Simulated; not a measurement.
# F6PtOs, PBEsol with spin-orbit coupling: a self-consistent calculation at fixed positions

Program: an electronic-structure code (development build), plane waves with its own PAW datasets. The cell is a known structure type with other elements put in, at an estimated volume. It was generated, and needn't be a real material.

## Input

Lengths are in Å, energies in eV and positions fractional. Keys for the starting density, mixing and convergence are left out.

```yaml
crystal:
  lattice:
    - [5.04454, 0.0, 0.0]
    - [-2.52227, 4.3687, 0.0]
    - [0.0, -2.912464, 4.700966]
  atoms:
    - { symbol: F, position: [0.239, 0.888, 0.76] }
    - { symbol: F, position: [0.872, 0.111, 0.76] }
    - { symbol: F, position: [0.649, 0.521, 0.76] }
    - { symbol: F, position: [0.761, 0.112, 0.24] }
    - { symbol: F, position: [0.128, 0.889, 0.24] }
    - { symbol: F, position: [0.351, 0.479, 0.24] }
    - { symbol: Pt, position: [0.0, 0.0, 0.0] }
    - { symbol: Os, position: [0.5, 0.0, 0.5], spin: 2, spin_axis: [0.0, -0.52666, 0.85008] }
kpoints:
  mp_grid: { grid: [4, 5, 4], shift: [0.0, 0.0, 0.0] }
magnetization:
  noncollinear: true
  spin_orbit: true
scf:
  occupations: { method: fermi_dirac }
hamiltonian:
  pseudopotentials: { kind: paw_fr }
  xc: pbesol
basis:
  ecutwfc: 420
```

## Result

- Free energy: -28491.0148 eV per cell, -3561.3769 eV per atom (its zero depends on the PAW datasets)
- Energy extrapolated to zero smearing: -28490.9781 eV per cell
- Valence electrons: 76
- k-points at the start of the run: 42
- Spin: spinor wavefunctions, with every site's spin moment under 0.01 μB

Electrons near each atom are the smooth valence density's integral over a sphere (radii in Å: F 0.96, Pt 1.40, Os 1.40). The spheres may overlap, only waves up to 11 Å⁻¹ are summed, and the values aren't ionic charges.

| Atom | Electrons |
|---|---|
| F 1 | 6.80 |
| F 2 | 6.80 |
| F 3 | 6.80 |
| F 4 | 6.80 |
| F 5 | 6.80 |
| F 6 | 6.80 |
| Pt 7 | 18.26 |
| Os 8 | 15.01 |

Long-wave Fourier components of the smooth valence density, as its integral over the cell times exp(-iG·r), in electrons:

| h k l | d, Å | Re | Im |
|---|---|---|---|
| 0 0 1 | 4.701 | 4.18 | 0.00 |
| 1 0 0 | 4.173 | 3.87 | 0.00 |
| 1 -1 0 | 4.173 | 3.87 | 0.00 |
| 0 1 -1 | 4.173 | 3.87 | 0.00 |
| 0 1 0 | 3.714 | 29.5 | 0.00 |
| 1 0 -1 | 3.714 | 29.5 | 0.00 |
| 1 -1 1 | 3.714 | 29.5 | 0.00 |
| 1 0 1 | 2.744 | 12.7 | 0.00 |
| 1 -1 -1 | 2.744 | 12.7 | 0.00 |
| 0 1 -2 | 2.744 | 12.7 | 0.00 |
| 1 1 -1 | 2.522 | 3.29 | 0.00 |
| 1 -2 1 | 2.522 | 3.29 | 0.00 |
| 2 -1 0 | 2.522 | 3.29 | 0.00 |
| 0 1 1 | 2.370 | 0.48 | 0.00 |

This state isn't known to be the ground state.
